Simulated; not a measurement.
# OF2, r2SCAN: a self-consistent calculation at fixed positions

Program: an electronic-structure code (development build), plane waves with its own PAW datasets. The system is an isolated atom, molecule or cluster in a periodic box.

## Input

Lengths are in Å, energies in eV and positions fractional. Keys for the starting density, mixing and convergence are left out.

```yaml
crystal:
  lattice:
    - [11.003614, 0.0, 0.0]
    - [0.0, 11.276199, 0.0]
    - [0.0, 0.0, 11.88474]
  atoms:
    - { symbol: O, position: [0.4671133, 0.532354861, 0.508344686] }
    - { symbol: F, position: [0.50856603, 0.45582154, 0.56751815] }
    - { symbol: F, position: [0.5328867, 0.54417846, 0.43248185] }
kpoints:
  mp_grid: { grid: [1, 1, 1], shift: [0.0, 0.0, 0.0] }
magnetization:
  spin_polarized: false
scf:
  occupations: { method: fermi_dirac }
  lower_state_search: "off"
hamiltonian:
  pseudopotentials: { kind: paw }
  xc: r2scan
basis:
  ecutwfc: 500
```

## Result

- Free energy: -2176.8542 eV per cell, -725.6181 eV per atom (its zero depends on the PAW datasets)
- Energy extrapolated to zero smearing: -2176.8542 eV per cell
- Valence electrons: 20
- k-points at the start of the run: 1
- Spin: not polarised

Electrons near each atom are the smooth valence density's integral over a sphere (radii in Å: O 0.95, F 0.96). The spheres may overlap, only waves up to 11 Å⁻¹ are summed, and the values aren't ionic charges.

| Atom | Electrons |
|---|---|
| O 1 | 6.95 |
| F 2 | 7.18 |
| F 3 | 7.30 |

Long-wave Fourier components of the smooth valence density, as its integral over the cell times exp(-iG·r), in electrons:

| h k l | d, Å | Re | Im |
|---|---|---|---|
| 0 0 1 | 11.885 | -18.4 | 0.32 |
| 0 1 0 | 11.276 | -18.9 | 1.18 |
| 1 0 0 | 11.004 | -19.2 | 0.57 |
| 0 1 1 | 8.180 | 18.8 | -1.45 |
| 0 1 -1 | 8.180 | 15.9 | -0.84 |
| 1 0 1 | 8.074 | 18.1 | -0.77 |
| 1 0 -1 | 8.074 | 17.2 | -0.05 |
| 1 1 0 | 7.875 | 18.1 | -1.60 |
| 1 -1 0 | 7.875 | 18.2 | 0.56 |
| 1 1 1 | 6.565 | -18.5 | 1.97 |
| 1 1 -1 | 6.565 | -14.8 | 0.88 |
| 1 -1 1 | 6.565 | -15.7 | -0.56 |
| 1 -1 -1 | 6.565 | -17.7 | -0.82 |
| 0 0 2 | 5.942 | 14.0 | -0.59 |

This state isn't known to be the ground state.
